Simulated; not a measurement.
# B6Ce3C3, PBE: a self-consistent calculation at fixed positions

Program: an electronic-structure code (development build), plane waves with its own PAW datasets. The cell is strained, with displaced atoms. It was generated, and needn't be a real material.

## Input

Lengths are in Å, energies in eV and positions fractional. Keys for the starting density, mixing and convergence are left out.

```yaml
crystal:
  lattice:
    - [3.349204, 1.878, 3.751429]
    - [-3.333386, 1.925635, 3.71326]
    - [0.049162, -3.822125, 3.741751]
  atoms:
    - { symbol: B, position: [0.762236, 0.237201, 0.510172] }
    - { symbol: B, position: [0.500819, 0.772813, 0.228934] }
    - { symbol: B, position: [0.234703, 0.502044, 0.771845] }
    - { symbol: B, position: [0.21954, 0.772605, 0.492559] }
    - { symbol: B, position: [0.508339, 0.220036, 0.779073] }
    - { symbol: B, position: [0.766774, 0.506726, 0.219741] }
    - { symbol: Ce, position: [0.985588, 0.998551, 0.005663] }
    - { symbol: C, position: [0.993208, 0.988982, 0.49568] }
    - { symbol: C, position: [0.492244, 0.001588, 0.007999] }
    - { symbol: C, position: [0.00432, 0.497719, 0.981851] }
    - { symbol: Ce, position: [0.323335, 0.309296, 0.313184] }
    - { symbol: Ce, position: [0.679241, 0.694014, 0.706116] }
kpoints:
  mp_grid: { grid: [4, 4, 4], shift: [0.5, 0.5, 0.0] }
magnetization:
  spin_polarized: false
scf:
  occupations: { method: fermi_dirac }
  lower_state_search: "off"
hamiltonian:
  pseudopotentials: { kind: paw }
  xc: pbe
basis:
  ecutwfc: 420
```

## Result

- Free energy: -21420.9858 eV per cell, -1785.0821 eV per atom (its zero depends on the PAW datasets)
- Energy extrapolated to zero smearing: -21420.8335 eV per cell
- Valence electrons: 66
- k-points at the start of the run: 32
- Spin: not polarised

Electrons near each atom are the smooth valence density's integral over a sphere (radii in Å: B 1.15, Ce 1.40, C 1.06). The spheres may overlap, only waves up to 11 Å⁻¹ are summed, and the values aren't ionic charges.

| Atom | Electrons |
|---|---|
| B 1 | 3.26 |
| B 2 | 3.46 |
| B 3 | 3.46 |
| B 4 | 3.43 |
| B 5 | 3.47 |
| B 6 | 3.29 |
| Ce 7 | 9.39 |
| C 8 | 4.14 |
| C 9 | 4.27 |
| C 10 | 4.20 |
| Ce 11 | 9.47 |
| Ce 12 | 9.53 |

Long-wave Fourier components of the smooth valence density, as its integral over the cell times exp(-iG·r), in electrons:

| h k l | d, Å | Re | Im |
|---|---|---|---|
| 0 1 0 | 5.131 | 2.42 | 0.43 |
| 1 0 0 | 5.122 | 0.77 | 0.90 |
| 0 0 1 | 5.104 | 3.02 | 0.20 |
| 1 0 1 | 4.056 | -3.39 | 1.20 |
| 1 1 0 | 3.998 | -2.68 | 1.24 |
| 0 1 1 | 3.991 | -3.45 | -0.31 |
| 1 1 1 | 3.735 | -2.15 | -1.11 |
| 1 -1 0 | 3.341 | 9.52 | 0.08 |
| 0 1 -1 | 3.334 | 9.35 | 0.94 |
| 1 0 -1 | 3.293 | 9.42 | 0.62 |
| 1 -1 1 | 2.819 | -3.68 | 0.07 |
| 1 -1 -1 | 2.772 | -2.15 | 0.93 |
| 1 1 -1 | 2.771 | -3.93 | 0.09 |
| 0 2 0 | 2.566 | 2.30 | 0.39 |

This state isn't known to be the ground state.
